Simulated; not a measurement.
# GaTm, a composed functional: a self-consistent calculation at fixed positions

Program: an electronic-structure code (development build), plane waves with its own PAW datasets. The cell is a known structure type with other elements put in, at an estimated volume. It was generated, and needn't be a real material.

## Input

Lengths are in Å, energies in eV and positions fractional. Keys for the starting density, mixing and convergence are left out.

```yaml
crystal:
  lattice:
    - [0.0, 2.844291, 2.844291]
    - [2.844291, 0.0, 2.844291]
    - [2.844291, 2.844291, 0.0]
  atoms:
    - { symbol: Ga, position: [0.0, 0.0, 0.0] }
    - { symbol: Tm, position: [0.5, 0.5, 0.5] }
kpoints:
  mp_grid: { grid: [6, 6, 6], shift: [0.0, 0.0, 0.0] }
magnetization:
  spin_polarized: false
scf:
  occupations: { method: fermi_dirac }
  lower_state_search: "off"
hamiltonian:
  pseudopotentials: { kind: paw }
  xc: { exchange: { slater: 0.48, rpw86: 0.52 }, correlation: pbe }
basis:
  ecutwfc: 420
```

## Result

- Free energy: -16544.3967 eV per cell, -8272.1983 eV per atom (its zero depends on the PAW datasets)
- Energy extrapolated to zero smearing: -16544.2141 eV per cell
- Valence electrons: 36
- k-points at the start of the run: 16
- Spin: not polarised

Electrons near each atom are the smooth valence density's integral over a sphere (radii in Å: Ga 1.40, Tm 1.40). The spheres may overlap, only waves up to 11 Å⁻¹ are summed, and the values aren't ionic charges.

| Atom | Electrons |
|---|---|
| Ga 1 | 11.99 |
| Tm 2 | 20.83 |

Long-wave Fourier components of the smooth valence density, as its integral over the cell times exp(-iG·r), in electrons:

| h k l | d, Å | Re | Im |
|---|---|---|---|
| 0 1 0 | 3.284 | -7.01 | 0.00 |
| 1 0 0 | 3.284 | -7.01 | 0.00 |
| 0 0 1 | 3.284 | -7.01 | 0.00 |
| 1 1 1 | 3.284 | -7.01 | 0.00 |
| 0 1 1 | 2.844 | 24.0 | 0.00 |
| 1 0 1 | 2.844 | 24.0 | 0.00 |
| 1 1 0 | 2.844 | 24.0 | 0.00 |
| 1 -1 0 | 2.011 | 18.7 | 0.00 |
| 0 1 -1 | 2.011 | 18.7 | 0.00 |
| 1 0 -1 | 2.011 | 18.7 | 0.00 |
| 1 2 1 | 2.011 | 18.7 | 0.00 |
| 2 1 1 | 2.011 | 18.7 | 0.00 |
| 1 1 2 | 2.011 | 18.7 | 0.00 |
| 0 2 1 | 1.715 | -3.75 | 0.00 |

This state isn't known to be the ground state.
